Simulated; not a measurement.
# CrO2H, a composed functional: a self-consistent calculation at fixed positions

Program: an electronic-structure code (development build), plane waves with its own PAW datasets. The cell is strained, with displaced atoms. It was generated, and needn't be a real material.

## Input

Lengths are in Å, energies in eV and positions fractional. Keys for the starting density, mixing and convergence are left out.

```yaml
crystal:
  lattice:
    - [2.986707, 0.081982, -0.007233]
    - [-1.422355, 2.564684, 0.043111]
    - [-0.05822, -1.668466, 4.538944]
  atoms:
    - { symbol: Cr, position: [0.981887, 0.996868, 0.987448], spin: 3.0 }
    - { symbol: O, position: [0.614852, 0.202946, 0.794808] }
    - { symbol: O, position: [0.414416, 0.783236, 0.234675] }
    - { symbol: H, position: [0.523474, 0.987439, 0.47179] }
kpoints:
  mp_grid: { grid: [4, 4, 2], shift: [0, 0, 0] }
magnetization:
  spin_polarized: true
scf:
  occupations: { method: fermi_dirac }
hamiltonian:
  pseudopotentials: { kind: paw }
  xc: { preset: r2scan0, exx: 0.349 }
basis:
  ecutwfc: 500
```

## Result

The hybrid ran on the mesh above. Its free energy and density were then corrected to a 7×7×4 mesh, by adding the change that an r2SCAN run showed between the two meshes.

- Free energy: -4535.2525 eV per cell, -1133.8131 eV per atom (its zero depends on the PAW datasets)
- Valence electrons: 27
- k-points at the start of the run: 20
- Spin: collinear
- Total spin moment of the cell: about 3.0 μB

Electrons near each atom are the smooth valence density's integral over a sphere (radii in Å: Cr 1.40, O 0.95, H 0.66). The spheres may overlap, only waves up to 11 Å⁻¹ are summed, and the values aren't ionic charges. The spin moments are the program's own, from other spheres that don't overlap.

| Atom | Electrons | Spin moment, μB |
|---|---|---|
| Cr 1 | 14.03 | 2.36 |
| O 2 | 5.89 | 0.02 |
| O 3 | 5.90 | 0.00 |
| H 4 | 0.80 | 0.00 |

Long-wave Fourier components of the smooth valence density, as the integral over the cell of the density times exp(-iG·r), in electrons:

| h k l | d, Å | Re | Im |
|---|---|---|---|
| 0 0 1 | 4.564 | 12.6 | 0.57 |
| 1 0 0 | 2.608 | 1.29 | 1.65 |
| 0 1 -1 | 2.542 | 0.60 | -1.46 |
| 1 -1 0 | 2.496 | 1.63 | 1.65 |
| 1 0 -1 | 2.464 | 11.7 | 0.19 |
| 0 1 0 | 2.457 | 10.3 | 0.26 |
| 1 -1 1 | 2.357 | 11.4 | 0.46 |
| 0 0 2 | 2.282 | 1.14 | 2.56 |
| 1 0 1 | 2.107 | 2.45 | 2.27 |
| 1 -1 -1 | 2.054 | 2.22 | 0.19 |
| 0 1 -2 | 2.042 | 3.38 | -1.87 |
| 0 1 1 | 1.915 | 11.8 | 0.25 |
| 1 0 -2 | 1.895 | 11.5 | 0.37 |
| 1 -1 2 | 1.840 | 10.4 | -0.20 |

This state isn't known to be the ground state. The atoms' spin moments are those before the correction to the finer mesh. A hybrid can settle in a wrong state on a partly filled d or f shell, so these values are doubtful.
